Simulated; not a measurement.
# Cu8H4, r2SCAN +U: a self-consistent calculation at fixed positions

Program: an electronic-structure code (development build), plane waves with its own PAW datasets. The cell is a known structure type with other elements put in, then strained and with its atoms displaced. It was generated, and needn't be a real material.

## Input

Lengths are in Å, energies in eV and positions fractional. Keys for the starting density, mixing and convergence are left out.

```yaml
crystal:
  lattice:
    - [4.618573, 0.108902, 0.056514]
    - [-2.214975, 3.93799, -0.068781]
    - [0.092357, -0.076471, 7.332258]
  atoms:
    - { symbol: Cu, position: [0.997469, 0.985778, 0.007756] }
    - { symbol: Cu, position: [0.028744, 0.000361, 0.491612] }
    - { symbol: H, position: [0.305513, 0.665561, 0.051478] }
    - { symbol: H, position: [0.697592, 0.396201, 0.537832] }
    - { symbol: H, position: [0.382054, 0.721552, 0.444411] }
    - { symbol: H, position: [0.662866, 0.277821, 0.931973] }
    - { symbol: Cu, position: [0.772454, 0.627404, 0.259166] }
    - { symbol: Cu, position: [0.153844, 0.867768, 0.765986] }
    - { symbol: Cu, position: [0.332397, 0.112477, 0.250993] }
    - { symbol: Cu, position: [0.152836, 0.316353, 0.741357] }
    - { symbol: Cu, position: [0.887351, 0.17171, 0.251819] }
    - { symbol: Cu, position: [0.648295, 0.850024, 0.72715] }
kpoints:
  mp_grid: { grid: [5, 5, 3], shift: [0.5, 0.5, 0.5] }
magnetization:
  spin_polarized: false
scf:
  occupations: { method: fermi_dirac, width: 0.0393 }
  lower_state_search: "off"
hamiltonian:
  pseudopotentials: { kind: paw }
  xc: r2scan
  hubbard:
    projectors: all-electron-ortho-atomic
    sites: [{ species: Cu, l: d, u_eff: 3.13 }]
basis:
  ecutwfc: 500
```

## Result

- Free energy: -53098.7817 eV per cell, -4424.8985 eV per atom (its zero depends on the PAW datasets)
- Energy extrapolated to zero smearing: -53098.7738 eV per cell
- Valence electrons: 156
- k-points at the start of the run: 38
- Spin: not polarised

Electrons near each atom are the smooth valence density's integral over a sphere (radii in Å: Cu 1.40, H 0.66). The spheres may overlap, only waves up to 11 Å⁻¹ are summed, and the values aren't ionic charges.

| Atom | Electrons |
|---|---|
| Cu 1 | 19.13 |
| Cu 2 | 19.14 |
| H 3 | 0.48 |
| H 4 | 0.48 |
| H 5 | 0.49 |
| H 6 | 0.48 |
| Cu 7 | 18.77 |
| Cu 8 | 19.24 |
| Cu 9 | 18.97 |
| Cu 10 | 18.98 |
| Cu 11 | 19.10 |
| Cu 12 | 18.68 |

Eigenvalues of the Hubbard occupation matrices (for one spin):

- Cu 1 3d: 0.97 0.98 0.99 1.00 1.00
- Cu 2 3d: 0.97 0.98 0.99 0.99 1.00
- Cu 7 3d: 0.97 0.98 0.98 0.99 0.99
- Cu 8 3d: 0.98 0.98 0.98 0.99 1.00
- Cu 9 3d: 0.98 0.98 0.98 0.99 0.99
- Cu 10 3d: 0.98 0.98 0.98 0.99 0.99
- Cu 11 3d: 0.98 0.98 0.98 0.99 1.00
- Cu 12 3d: 0.97 0.98 0.98 0.99 0.99

Long-wave Fourier components of the smooth valence density, as its integral over the cell times exp(-iG·r), in electrons:

| h k l | d, Å | Re | Im |
|---|---|---|---|
| 0 0 1 | 7.329 | -3.16 | -2.12 |
| 1 0 0 | 4.079 | 46.4 | -3.64 |
| 0 1 0 | 3.988 | 53.7 | -1.32 |
| 1 -1 0 | 3.914 | 49.2 | -3.40 |
| 0 0 2 | 3.665 | -59.7 | -0.27 |
| 1 0 1 | 3.582 | 26.2 | 0.12 |
| 1 0 -1 | 3.546 | -22.2 | -1.24 |
| 0 1 -1 | 3.535 | 22.1 | -2.44 |
| 1 -1 1 | 3.500 | -26.7 | -3.45 |
| 0 1 1 | 3.472 | -20.6 | 4.06 |
| 1 -1 -1 | 3.407 | 22.3 | -0.41 |
| 1 0 2 | 2.742 | 15.8 | 2.20 |
| 0 1 -2 | 2.728 | 8.36 | 4.86 |
| 1 -1 2 | 2.719 | 19.1 | -5.53 |

This state isn't known to be the ground state.
